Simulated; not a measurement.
# Ni4Dy4Sn4, PBE: a self-consistent calculation at fixed positions

Program: an electronic-structure code (development build), plane waves with its own PAW datasets. The cell is strained, with displaced atoms. It was generated, and needn't be a real material.

## Input

Lengths are in Å, energies in eV and positions fractional. Keys for the starting density, mixing and convergence are left out.

```yaml
crystal:
  lattice:
    - [6.961617, -0.116101, 0.095758]
    - [-0.072651, 4.702821, -0.090083]
    - [0.103006, -0.154855, 7.693662]
  atoms:
    - { symbol: Ni, position: [0.1931, 0.290925, 0.130458] }
    - { symbol: Ni, position: [0.327118, 0.746803, 0.587253] }
    - { symbol: Ni, position: [0.698366, 0.206471, 0.403963] }
    - { symbol: Ni, position: [0.790847, 0.75823, 0.900227] }
    - { symbol: Dy, position: [0.999524, 0.306611, 0.711702] }
    - { symbol: Dy, position: [0.479015, 0.725657, 0.202011] }
    - { symbol: Dy, position: [0.508108, 0.231937, 0.79185] }
    - { symbol: Dy, position: [0.966091, 0.77549, 0.311629] }
    - { symbol: Sn, position: [0.296246, 0.241814, 0.426208] }
    - { symbol: Sn, position: [0.189894, 0.727171, 0.899808] }
    - { symbol: Sn, position: [0.815349, 0.261214, 0.097413] }
    - { symbol: Sn, position: [0.704883, 0.754391, 0.600242] }
kpoints:
  mp_grid: { grid: [3, 4, 3], shift: [0.5, 0.0, 0.5] }
magnetization:
  spin_polarized: false
scf:
  occupations: { method: fermi_dirac }
  lower_state_search: "off"
hamiltonian:
  pseudopotentials: { kind: paw }
  xc: pbe
basis:
  ecutwfc: 420
```

## Result

- Free energy: -89868.4554 eV per cell, -7489.0379 eV per atom (its zero depends on the PAW datasets)
- Energy extrapolated to zero smearing: -89866.8783 eV per cell
- Valence electrons: 208
- k-points at the start of the run: 19
- Spin: not polarised

Electrons near each atom are the smooth valence density's integral over a sphere (radii in Å: Ni 1.38, Dy 1.40, Sn 1.40). The spheres may overlap, only waves up to 11 Å⁻¹ are summed, and the values aren't ionic charges.

| Atom | Electrons |
|---|---|
| Ni 1 | 17.59 |
| Ni 2 | 17.61 |
| Ni 3 | 17.57 |
| Ni 4 | 17.61 |
| Dy 5 | 18.00 |
| Dy 6 | 17.90 |
| Dy 7 | 17.92 |
| Dy 8 | 17.96 |
| Sn 9 | 12.49 |
| Sn 10 | 12.41 |
| Sn 11 | 12.44 |
| Sn 12 | 12.56 |

Long-wave Fourier components of the smooth valence density, as its integral over the cell times exp(-iG·r), in electrons:

| h k l | d, Å | Re | Im |
|---|---|---|---|
| 0 0 1 | 7.687 | -5.23 | -0.26 |
| 1 0 0 | 6.957 | -0.78 | 3.88 |
| 1 0 1 | 5.227 | 8.35 | -1.43 |
| 1 0 -1 | 5.092 | 14.1 | 3.56 |
| 0 1 0 | 4.698 | -4.41 | 1.75 |
| 0 1 -1 | 4.080 | -5.40 | 3.56 |
| 1 -1 0 | 3.951 | -3.35 | 13.3 |
| 0 1 1 | 3.942 | -9.70 | -2.86 |
| 0 0 2 | 3.844 | -17.4 | 1.11 |
| 1 1 0 | 3.838 | -7.95 | 6.46 |
| 1 -1 1 | 3.584 | 17.6 | -8.27 |
| 2 0 0 | 3.479 | -18.1 | 9.45 |
| 1 1 -1 | 3.458 | -12.5 | 6.44 |
| 1 -1 -1 | 3.449 | 6.44 | 11.2 |

This state isn't known to be the ground state.
